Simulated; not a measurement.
# S2CrK, RPBE +U with spin-orbit coupling: a self-consistent calculation at fixed positions

Program: an electronic-structure code (development build), plane waves with its own PAW datasets. The cell is a known structure type with other elements put in, then strained and with its atoms displaced. It was generated, and needn't be a real material.

## Input

Lengths are in Å, energies in eV and positions fractional. Keys for the starting density, mixing and convergence are left out.

```yaml
crystal:
  lattice:
    - [0.045178, 3.517916, 0.031773]
    - [3.106573, -1.719829, 0.018906]
    - [-1.097088, 1.684145, -7.116596]
  atoms:
    - { symbol: S, position: [0.757499, 0.680649, 0.181913] }
    - { symbol: S, position: [0.221104, 0.228394, 0.808289] }
    - { symbol: Cr, position: [0.508458, 0.998922, 0.005202], spin: 3, spin_axis: [0.01284, 0.99988, 0.00903] }
    - { symbol: K, position: [0.990264, 0.495437, 0.508949] }
kpoints:
  mp_grid: { grid: [6, 6, 3], shift: [0.5, 0.5, 0.0] }
magnetization:
  noncollinear: true
  spin_orbit: true
scf:
  occupations: { method: fermi_dirac }
hamiltonian:
  pseudopotentials: { kind: paw_fr }
  xc: rpbe
  hubbard:
    projectors: all-electron-ortho-atomic
    sites: [{ species: Cr, l: d, u_eff: 3.22 }]
basis:
  ecutwfc: 420
```

## Result

- Free energy: -6737.1615 eV per cell, -1684.2904 eV per atom (its zero depends on the PAW datasets)
- Energy extrapolated to zero smearing: -6737.1613 eV per cell
- Valence electrons: 35
- k-points at the start of the run: 108
- Spin: spinor wavefunctions
- Total spin moment of the cell: about (0.0, 3.0, 0.0) μB

Electrons near each atom are the smooth valence density's integral over a sphere (radii in Å: S 1.32, Cr 1.40, K 1.40). The spheres may overlap, only waves up to 11 Å⁻¹ are summed, and the values aren't ionic charges. The spin moments are the program's own, under a smooth weight round each atom that overlaps its neighbours', so an atom can show some of a neighbour's spin and they needn't add up to the total.

| Atom | Electrons | Spin moment (x, y, z), μB |
|---|---|---|
| S 1 | 5.49 | 0.00, -0.05, 0.00 |
| S 2 | 5.44 | 0.00, -0.08, 0.00 |
| Cr 3 | 13.28 | 0.04, 2.89, 0.03 |
| K 4 | 7.93 | 0.00, -0.01, 0.00 |

Eigenvalues of the Hubbard occupation matrices (spin and orbital together):

- Cr 3 3d: 0.06 0.06 0.06 0.23 0.26 0.51 0.52 0.99 0.99 0.99

Long-wave Fourier components of the smooth valence density, as its integral over the cell times exp(-iG·r), in electrons:

| h k l | d, Å | Re | Im |
|---|---|---|---|
| 0 0 1 | 7.119 | 9.05 | 0.16 |
| 0 0 2 | 3.559 | 11.1 | -1.61 |
| 0 1 0 | 3.085 | 3.49 | -0.31 |
| 1 0 0 | 3.078 | -3.65 | 0.86 |
| 0 1 -1 | 3.019 | 9.32 | -0.55 |
| 1 -1 1 | 3.001 | -3.51 | 0.61 |
| 1 0 1 | 2.956 | -9.19 | 1.27 |
| 1 -1 0 | 2.921 | -9.26 | -0.70 |
| 1 0 -1 | 2.711 | -17.1 | -0.49 |
| 0 1 1 | 2.674 | 16.6 | 0.79 |
| 1 -1 2 | 2.632 | -16.4 | 1.97 |
| 0 1 -2 | 2.550 | 1.86 | -0.53 |
| 1 -1 -1 | 2.478 | -1.93 | 0.03 |
| 1 0 2 | 2.478 | -1.76 | 1.06 |

This state isn't known to be the ground state.
